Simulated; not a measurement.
# Ni2B2Li2, r2SCAN with spin-orbit coupling: a self-consistent calculation at fixed positions

Program: an electronic-structure code (development build), plane waves with its own PAW datasets. The cell is a known structure type with other elements put in, at an estimated volume. It was generated, and needn't be a real material.

## Input

Lengths are in Å, energies in eV and positions fractional. Keys for the starting density, mixing and convergence are left out.

```yaml
crystal:
  lattice:
    - [0.0, 6.573254, 0.0]
    - [3.795074, 0.0, 0.0]
    - [0.0, 0.0, 3.574924]
  atoms:
    - { symbol: Ni, position: [0.16665, 0.50005, 0.0], spin: 2, spin_axis: [0.0, 0.0, 1.0] }
    - { symbol: Ni, position: [0.66665, 5.0e-05, 0.0], spin: 2, spin_axis: [0.0, 0.0, 1.0] }
    - { symbol: B, position: [0.16665, 0.50005, 0.5] }
    - { symbol: B, position: [0.66665, 5.0e-05, 0.5] }
    - { symbol: Li, position: [0.0, 0.0, 0.5] }
    - { symbol: Li, position: [0.5, 0.5, 0.5] }
kpoints:
  mp_grid: { grid: [3, 5, 5], shift: [0.5, 0.0, 0.5] }
magnetization:
  noncollinear: true
  spin_orbit: true
scf:
  occupations: { method: fermi_dirac }
hamiltonian:
  pseudopotentials: { kind: paw_fr }
  xc: r2scan
basis:
  ecutwfc: 500
```

## Result

- Free energy: -12405.4515 eV per cell, -2067.5753 eV per atom (its zero depends on the PAW datasets)
- Energy extrapolated to zero smearing: -12405.4097 eV per cell
- Valence electrons: 48
- k-points at the start of the run: 45
- Spin: spinor wavefunctions, with every site's spin moment under 0.01 μB

Electrons near each atom are the smooth valence density's integral over a sphere (radii in Å: Ni 1.38, B 1.15, Li 1.40). The spheres may overlap, only waves up to 11 Å⁻¹ are summed, and the values aren't ionic charges.

| Atom | Electrons |
|---|---|
| Ni 1 | 17.98 |
| Ni 2 | 17.98 |
| B 3 | 3.07 |
| B 4 | 3.07 |
| Li 5 | 2.91 |
| Li 6 | 2.91 |

Long-wave Fourier components of the smooth valence density, as its integral over the cell times exp(-iG·r), in electrons:

| h k l | d, Å | Re | Im |
|---|---|---|---|
| 0 0 1 | 3.575 | 21.9 | 0.00 |
| 1 1 0 | 3.287 | -11.8 | 27.2 |
| 1 -1 0 | 3.287 | -11.9 | 27.2 |
| 2 0 0 | 3.287 | -11.8 | -27.2 |
| 1 1 1 | 2.420 | -14.5 | 19.4 |
| 1 1 -1 | 2.420 | -14.5 | 19.4 |
| 1 -1 1 | 2.420 | -14.5 | 19.4 |
| 1 -1 -1 | 2.420 | -14.5 | 19.4 |
| 2 0 1 | 2.420 | -14.5 | -19.4 |
| 2 0 -1 | 2.420 | -14.5 | -19.4 |
| 0 2 0 | 1.897 | 23.8 | -0.01 |
| 3 1 0 | 1.897 | 23.8 | 0.00 |
| 3 -1 0 | 1.897 | 23.8 | 0.01 |
| 0 0 2 | 1.788 | 21.9 | 0.00 |

This state isn't known to be the ground state.
